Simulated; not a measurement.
# Co2, PBE: a self-consistent calculation at fixed positions

Program: an electronic-structure code (development build), plane waves with its own PAW datasets. The cell is strained, with displaced atoms. It was generated, and needn't be a real material.

## Input

Lengths are in Å, energies in eV and positions fractional. Keys for the starting density, mixing and convergence are left out.

```yaml
crystal:
  lattice:
    - [-1.752923, -0.027625, 1.761845]
    - [1.753171, -0.004374, 1.762092]
    - [0.023251, 3.512491, -0.031999]
  atoms:
    - { symbol: Co, position: [0.988562, 0.016377, 0.998808] }
    - { symbol: Co, position: [0.527829, 0.502535, 0.489923] }
kpoints:
  mp_grid: { grid: [7, 7, 5], shift: [0.0, 0.5, 0.0] }
magnetization:
  spin_polarized: false
scf:
  occupations: { method: fermi_dirac }
  lower_state_search: "off"
hamiltonian:
  pseudopotentials: { kind: paw }
  xc: pbe
basis:
  ecutwfc: 420
```

## Result

- Free energy: -10251.9183 eV per cell, -5125.9591 eV per atom (its zero depends on the PAW datasets)
- Energy extrapolated to zero smearing: -10251.8368 eV per cell
- Valence electrons: 34
- k-points at the start of the run: 123
- Spin: not polarised

Electrons near each atom are the smooth valence density's integral over a sphere (radii in Å: Co 1.39). The spheres may overlap, only waves up to 11 Å⁻¹ are summed, and the values aren't ionic charges.

| Atom | Electrons |
|---|---|
| Co 1 | 17.11 |
| Co 2 | 17.11 |

Long-wave Fourier components of the smooth valence density, as its integral over the cell times exp(-iG·r), in electrons:

| h k l | d, Å | Re | Im |
|---|---|---|---|
| 0 0 1 | 3.512 | 0.03 | -0.76 |
| 0 1 0 | 2.486 | -0.06 | -0.98 |
| 1 0 0 | 2.485 | 0.14 | 2.77 |
| 1 0 -1 | 2.050 | 19.1 | -1.67 |
| 0 1 -1 | 2.032 | 19.2 | -1.83 |
| 0 1 1 | 2.026 | 19.2 | -0.46 |
| 1 0 1 | 2.007 | 19.0 | -0.31 |
| 1 1 0 | 1.762 | 16.8 | -1.87 |
| 0 0 2 | 1.756 | 16.8 | 1.19 |
| 1 -1 0 | 1.753 | 16.6 | 0.13 |
| 1 1 -1 | 1.586 | 0.24 | 1.61 |
| 1 -1 -1 | 1.577 | 0.08 | 2.90 |
| 1 1 1 | 1.563 | 0.06 | 0.77 |
| 1 -1 1 | 1.560 | -0.09 | 2.05 |

This state isn't known to be the ground state.
